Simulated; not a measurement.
# V2H2, PBE: a self-consistent calculation at fixed positions

Program: an electronic-structure code (development build), plane waves with its own PAW datasets. The cell is a known structure type with other elements put in, at an estimated volume. It was generated, and needn't be a real material.

## Input

Lengths are in Å, energies in eV and positions fractional. Keys for the starting density, mixing and convergence are left out.

```yaml
crystal:
  lattice:
    - [0.0, 2.749296, 0.0]
    - [2.749296, 0.0, 0.0]
    - [1.374648, 1.374648, -4.70481]
  atoms:
    - { symbol: V, position: [0.0, 0.0, 0.0] }
    - { symbol: V, position: [0.75, 0.25, 0.5] }
    - { symbol: H, position: [0.5, 0.5, 0.0] }
    - { symbol: H, position: [0.25, 0.75, 0.5] }
kpoints:
  mp_grid: { grid: [7, 7, 4], shift: [0.5, 0.5, 0.0] }
magnetization:
  spin_polarized: false
scf:
  occupations: { method: fermi_dirac }
  lower_state_search: "off"
hamiltonian:
  pseudopotentials: { kind: paw }
  xc: pbe
basis:
  ecutwfc: 420
```

## Result

- Free energy: -5855.4902 eV per cell, -1463.8726 eV per atom (its zero depends on the PAW datasets)
- Energy extrapolated to zero smearing: -5855.4393 eV per cell
- Valence electrons: 28
- k-points at the start of the run: 60
- Spin: not polarised

Electrons near each atom are the smooth valence density's integral over a sphere (radii in Å: V 1.40, H 0.66). The spheres may overlap, only waves up to 11 Å⁻¹ are summed, and the values aren't ionic charges.

| Atom | Electrons |
|---|---|
| V 1 | 12.35 |
| V 2 | 12.35 |
| H 3 | 0.69 |
| H 4 | 0.69 |

Long-wave Fourier components of the smooth valence density, as its integral over the cell times exp(-iG·r), in electrons:

| h k l | d, Å | Re | Im |
|---|---|---|---|
| 0 1 0 | 2.639 | 6.97 | -6.97 |
| 0 1 1 | 2.639 | 6.97 | 6.97 |
| 1 0 0 | 2.639 | 6.97 | 6.97 |
| 1 0 1 | 2.639 | 6.97 | -6.97 |
| 0 0 2 | 2.352 | 14.6 | 0.00 |
| 0 1 2 | 2.067 | 5.41 | -5.41 |
| 0 1 -1 | 2.067 | 5.41 | 5.41 |
| 1 0 2 | 2.067 | 5.41 | 5.41 |
| 1 0 -1 | 2.067 | 5.41 | -5.41 |
| 1 1 0 | 1.797 | 10.6 | 0.00 |
| 1 1 2 | 1.797 | 10.6 | 0.00 |
| 1 -1 1 | 1.797 | 10.6 | 0.00 |
| 1 -1 -1 | 1.797 | 10.6 | 0.00 |
| 0 1 3 | 1.553 | 3.78 | 3.78 |

This state isn't known to be the ground state.
